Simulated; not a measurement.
# VCa2Li, PBE: a self-consistent calculation at fixed positions

Program: an electronic-structure code (development build), plane waves with its own PAW datasets. The cell is disordered. It was generated, and needn't be a real material.

## Input

Lengths are in Å, energies in eV and positions fractional. Keys for the starting density, mixing and convergence are left out.

```yaml
crystal:
  lattice:
    - [4.420365, 0.10047, 1.054213]
    - [0.916042, 3.664773, -0.639124]
    - [0.186228, 0.099027, 4.532261]
  atoms:
    - { symbol: V, position: [0.451779, 0.853519, 0.863511] }
    - { symbol: Ca, position: [0.901172, 0.195479, 0.621277] }
    - { symbol: Ca, position: [0.911419, 0.667396, 0.134593] }
    - { symbol: Li, position: [0.355835, 0.590069, 0.387976] }
kpoints:
  mp_grid: { grid: [4, 5, 4], shift: [0.0, 0.0, 0.5] }
magnetization:
  spin_polarized: false
scf:
  occupations: { method: fermi_dirac }
  lower_state_search: "off"
hamiltonian:
  pseudopotentials: { kind: paw }
  xc: pbe
basis:
  ecutwfc: 420
```

## Result

- Free energy: -6745.1984 eV per cell, -1686.2996 eV per atom (its zero depends on the PAW datasets)
- Energy extrapolated to zero smearing: -6745.0822 eV per cell
- Valence electrons: 36
- k-points at the start of the run: 40
- Spin: not polarised

Electrons near each atom are the smooth valence density's integral over a sphere (radii in Å: V 1.40, Ca 1.40, Li 1.40). The spheres may overlap, only waves up to 11 Å⁻¹ are summed, and the values aren't ionic charges.

| Atom | Electrons |
|---|---|
| V 1 | 12.07 |
| Ca 2 | 8.84 |
| Ca 3 | 8.87 |
| Li 4 | 3.11 |

Long-wave Fourier components of the smooth valence density, as its integral over the cell times exp(-iG·r), in electrons:

| h k l | d, Å | Re | Im |
|---|---|---|---|
| 0 0 1 | 4.271 | 4.55 | 5.90 |
| 1 0 0 | 4.218 | 0.73 | 3.11 |
| 0 1 0 | 3.661 | 2.89 | 8.24 |
| 1 0 1 | 3.617 | -4.04 | -7.45 |
| 1 1 0 | 3.218 | -1.48 | -8.12 |
| 0 1 -1 | 3.116 | -1.75 | 2.52 |
| 1 1 1 | 2.642 | 0.69 | 1.71 |
| 1 0 -1 | 2.621 | -4.69 | 4.21 |
| 0 1 1 | 2.533 | 3.56 | 16.2 |
| 1 -1 1 | 2.509 | -11.7 | -10.5 |
| 1 1 -1 | 2.504 | -17.3 | -4.29 |
| 1 -1 0 | 2.462 | -6.56 | 5.46 |
| 1 0 2 | 2.202 | 8.04 | -13.9 |
| 2 0 1 | 2.180 | 2.18 | 4.46 |

This state isn't known to be the ground state.
